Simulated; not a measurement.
# Mg4Au4Y4, PBE: a self-consistent calculation at fixed positions

Program: an electronic-structure code (development build), plane waves with its own PAW datasets. The cell is a known structure type with other elements put in, then strained and with its atoms displaced. It was generated, and needn't be a real material.

## Input

Lengths are in Å, energies in eV and positions fractional. Keys for the starting density, mixing and convergence are left out.

```yaml
crystal:
  lattice:
    - [7.379007, -0.00032, 0.005556]
    - [-0.000187, 4.300047, -0.001933]
    - [0.006384, -0.003804, 8.464434]
  atoms:
    - { symbol: Mg, position: [0.124102, 0.2554, 0.0783] }
    - { symbol: Mg, position: [0.347925, 0.734622, 0.537062] }
    - { symbol: Mg, position: [0.646397, 0.243038, 0.433816] }
    - { symbol: Mg, position: [0.872378, 0.755984, 0.933146] }
    - { symbol: Au, position: [0.286371, 0.227809, 0.376366] }
    - { symbol: Au, position: [0.219664, 0.770082, 0.875472] }
    - { symbol: Au, position: [0.802267, 0.239478, 0.110657] }
    - { symbol: Au, position: [0.732822, 0.80014, 0.626211] }
    - { symbol: "Y", position: [0.036939, 0.244626, 0.672763] }
    - { symbol: "Y", position: [0.466245, 0.703351, 0.162923] }
    - { symbol: "Y", position: [0.526418, 0.255852, 0.844325] }
    - { symbol: "Y", position: [0.979228, 0.789886, 0.330588] }
kpoints:
  mp_grid: { grid: [3, 4, 2], shift: [0.0, 0.5, 0.0] }
magnetization:
  spin_polarized: false
scf:
  occupations: { method: fermi_dirac }
  lower_state_search: "off"
hamiltonian:
  pseudopotentials: { kind: paw }
  xc: pbe
basis:
  ecutwfc: 420
```

## Result

- Free energy: -75694.1315 eV per cell, -6307.8443 eV per atom (its zero depends on the PAW datasets)
- Energy extrapolated to zero smearing: -75693.9471 eV per cell
- Valence electrons: 160
- k-points at the start of the run: 12
- Spin: not polarised

Electrons near each atom are the smooth valence density's integral over a sphere (radii in Å: Mg 1.40, Au 1.40, Y 1.40). The spheres may overlap, only waves up to 11 Å⁻¹ are summed, and the values aren't ionic charges.

| Atom | Electrons |
|---|---|
| Mg 1 | 9.28 |
| Mg 2 | 9.16 |
| Mg 3 | 9.09 |
| Mg 4 | 9.21 |
| Au 5 | 18.02 |
| Au 6 | 17.95 |
| Au 7 | 18.01 |
| Au 8 | 17.92 |
| Y 9 | 8.83 |
| Y 10 | 8.83 |
| Y 11 | 8.80 |
| Y 12 | 8.85 |

Long-wave Fourier components of the smooth valence density, as its integral over the cell times exp(-iG·r), in electrons:

| h k l | d, Å | Re | Im |
|---|---|---|---|
| 0 0 1 | 8.464 | 1.48 | -1.05 |
| 1 0 0 | 7.379 | 5.20 | -1.70 |
| 1 0 1 | 5.566 | 11.6 | 2.37 |
| 1 0 -1 | 5.558 | 16.7 | 0.83 |
| 0 1 0 | 4.300 | 8.90 | -1.22 |
| 0 0 2 | 4.232 | 11.7 | 2.34 |
| 0 1 -1 | 3.835 | 23.5 | -3.48 |
| 0 1 1 | 3.832 | -31.6 | 1.58 |
| 1 -1 0 | 3.715 | 2.22 | 3.16 |
| 1 1 0 | 3.715 | 5.51 | 3.52 |
| 2 0 0 | 3.689 | -30.1 | 5.57 |
| 1 0 2 | 3.674 | 31.5 | -3.86 |
| 1 0 -2 | 3.669 | -34.2 | 7.08 |
| 1 -1 1 | 3.404 | -15.2 | -1.84 |

This state isn't known to be the ground state.
